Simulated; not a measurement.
# Ce2B8Co2, PBE: a self-consistent calculation at fixed positions

Program: an electronic-structure code (development build), plane waves with its own PAW datasets. The cell is a known structure type with other elements put in, then strained and with its atoms displaced. It was generated, and needn't be a real material.

## Input

Lengths are in Å, energies in eV and positions fractional. Keys for the starting density, mixing and convergence are left out.

```yaml
crystal:
  lattice:
    - [6.945133, -0.012836, 0.061771]
    - [-0.006804, 3.566351, 0.055636]
    - [0.056332, 0.095721, 6.007261]
  atoms:
    - { symbol: Ce, position: [0.249209, 0.026158, 0.386037] }
    - { symbol: Ce, position: [0.756231, 0.015076, 0.621206] }
    - { symbol: B, position: [0.001991, 0.002327, 0.9924] }
    - { symbol: B, position: [0.499443, 0.999959, 0.014171] }
    - { symbol: B, position: [0.251601, 0.506689, 0.032831] }
    - { symbol: B, position: [0.752346, 0.504809, 0.983383] }
    - { symbol: Co, position: [0.244445, 0.016169, 0.814465] }
    - { symbol: Co, position: [0.746432, 0.011467, 0.182393] }
    - { symbol: B, position: [0.057768, 0.505652, 0.703272] }
    - { symbol: B, position: [0.433522, 0.499281, 0.701476] }
    - { symbol: B, position: [0.559523, 0.496248, 0.296535] }
    - { symbol: B, position: [0.937727, 0.493095, 0.284321] }
kpoints:
  mp_grid: { grid: [3, 5, 3], shift: [0.5, 0.5, 0.5] }
magnetization:
  spin_polarized: false
scf:
  occupations: { method: fermi_dirac }
  lower_state_search: "off"
hamiltonian:
  pseudopotentials: { kind: paw }
  xc: pbe
basis:
  ecutwfc: 420
```

## Result

- Free energy: -24644.9359 eV per cell, -2053.7447 eV per atom (its zero depends on the PAW datasets)
- Energy extrapolated to zero smearing: -24644.7572 eV per cell
- Valence electrons: 82
- k-points at the start of the run: 23
- Spin: not polarised

Electrons near each atom are the smooth valence density's integral over a sphere (radii in Å: Ce 1.40, B 1.15, Co 1.39). The spheres may overlap, only waves up to 11 Å⁻¹ are summed, and the values aren't ionic charges.

| Atom | Electrons |
|---|---|
| Ce 1 | 9.48 |
| Ce 2 | 9.44 |
| B 3 | 2.53 |
| B 4 | 2.48 |
| B 5 | 2.45 |
| B 6 | 2.51 |
| Co 7 | 17.36 |
| Co 8 | 17.41 |
| B 9 | 2.43 |
| B 10 | 2.40 |
| B 11 | 2.43 |
| B 12 | 2.42 |

Long-wave Fourier components of the smooth valence density, as its integral over the cell times exp(-iG·r), in electrons:

| h k l | d, Å | Re | Im |
|---|---|---|---|
| 1 0 0 | 6.944 | 0.68 | -0.08 |
| 0 0 1 | 6.004 | 5.96 | 0.04 |
| 1 0 1 | 4.584 | 19.0 | 1.89 |
| 1 0 -1 | 4.501 | -19.0 | -0.67 |
| 0 1 0 | 3.565 | 32.2 | -3.92 |
| 2 0 0 | 3.472 | -33.8 | -0.94 |
| 1 -1 0 | 3.177 | 1.02 | 0.10 |
| 1 1 0 | 3.166 | -0.32 | 0.02 |
| 0 1 1 | 3.109 | 4.87 | 0.50 |
| 2 0 1 | 3.030 | -4.51 | -0.98 |
| 0 1 -1 | 3.024 | 5.00 | -0.26 |
| 0 0 2 | 3.002 | -15.8 | -0.93 |
| 2 0 -1 | 2.982 | -4.57 | -0.59 |
| 1 1 1 | 2.844 | 15.6 | -0.15 |

This state isn't known to be the ground state.
